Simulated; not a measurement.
# Pd4Sb4Te4, PBE with spin-orbit coupling: a self-consistent calculation at fixed positions

Program: an electronic-structure code (development build), plane waves with its own PAW datasets. The cell is strained, with displaced atoms. It was generated, and needn't be a real material.

## Input

Lengths are in Å, energies in eV and positions fractional. Keys for the starting density, mixing and convergence are left out.

```yaml
crystal:
  lattice:
    - [6.681565, -0.317279, -0.001911]
    - [-0.317279, 6.478872, -0.066536]
    - [-0.001911, -0.066536, 6.484848]
  atoms:
    - { symbol: Pd, position: [0.950924, 0.027879, 0.002464] }
    - { symbol: Pd, position: [0.485029, 0.96951, 0.469105] }
    - { symbol: Pd, position: [0.465391, 0.420705, 0.000137] }
    - { symbol: Pd, position: [0.975833, 0.490802, 0.453106] }
    - { symbol: Sb, position: [0.697851, 0.660078, 0.639113] }
    - { symbol: Sb, position: [0.799462, 0.392798, 0.146069] }
    - { symbol: Sb, position: [0.168292, 0.864423, 0.414314] }
    - { symbol: Sb, position: [0.310695, 0.12031, 0.813468] }
    - { symbol: Te, position: [0.330839, 0.375977, 0.351625] }
    - { symbol: Te, position: [0.171294, 0.692035, 0.892214] }
    - { symbol: Te, position: [0.932525, 0.171288, 0.615499] }
    - { symbol: Te, position: [0.661136, 0.840961, 0.098564] }
kpoints:
  mp_grid: { grid: [3, 3, 3], shift: [0.0, 0.0, 0.0] }
magnetization:
  noncollinear: true
  spin_orbit: true
scf:
  occupations: { method: fermi_dirac }
hamiltonian:
  pseudopotentials: { kind: paw_fr }
  xc: pbe
basis:
  ecutwfc: 420
```

## Result

- Free energy: -81775.4057 eV per cell, -6814.6171 eV per atom (its zero depends on the PAW datasets)
- Energy extrapolated to zero smearing: -81775.3044 eV per cell
- Valence electrons: 196
- k-points at the start of the run: 14
- Spin: spinor wavefunctions, with every site's spin moment under 0.01 μB

Electrons near each atom are the smooth valence density's integral over a sphere (radii in Å: Pd 1.40, Sb 1.40, Te 1.40). The spheres may overlap, only waves up to 11 Å⁻¹ are summed, and the values aren't ionic charges.

| Atom | Electrons |
|---|---|
| Pd 1 | 17.59 |
| Pd 2 | 17.58 |
| Pd 3 | 17.64 |
| Pd 4 | 17.87 |
| Sb 5 | 13.00 |
| Sb 6 | 13.26 |
| Sb 7 | 13.38 |
| Sb 8 | 13.25 |
| Te 9 | 14.17 |
| Te 10 | 14.05 |
| Te 11 | 14.30 |
| Te 12 | 14.29 |

Long-wave Fourier components of the smooth valence density, as its integral over the cell times exp(-iG·r), in electrons:

| h k l | d, Å | Re | Im |
|---|---|---|---|
| 1 0 0 | 6.658 | 6.00 | -3.25 |
| 0 0 1 | 6.484 | -2.04 | -4.48 |
| 0 1 0 | 6.455 | 1.65 | -1.97 |
| 1 -1 0 | 4.875 | 5.79 | -2.67 |
| 1 0 -1 | 4.650 | -13.9 | 1.83 |
| 1 0 1 | 4.640 | -1.10 | 13.1 |
| 0 1 -1 | 4.623 | 1.70 | -13.9 |
| 0 1 1 | 4.528 | -2.59 | 9.76 |
| 1 1 0 | 4.427 | -2.91 | -8.52 |
| 1 -1 1 | 3.923 | 35.7 | 10.8 |
| 1 -1 -1 | 3.870 | 29.3 | -6.42 |
| 1 1 -1 | 3.683 | 26.7 | 18.2 |
| 1 1 1 | 3.630 | 41.6 | 25.0 |
| 2 0 0 | 3.329 | 10.1 | 15.7 |

This state isn't known to be the ground state.
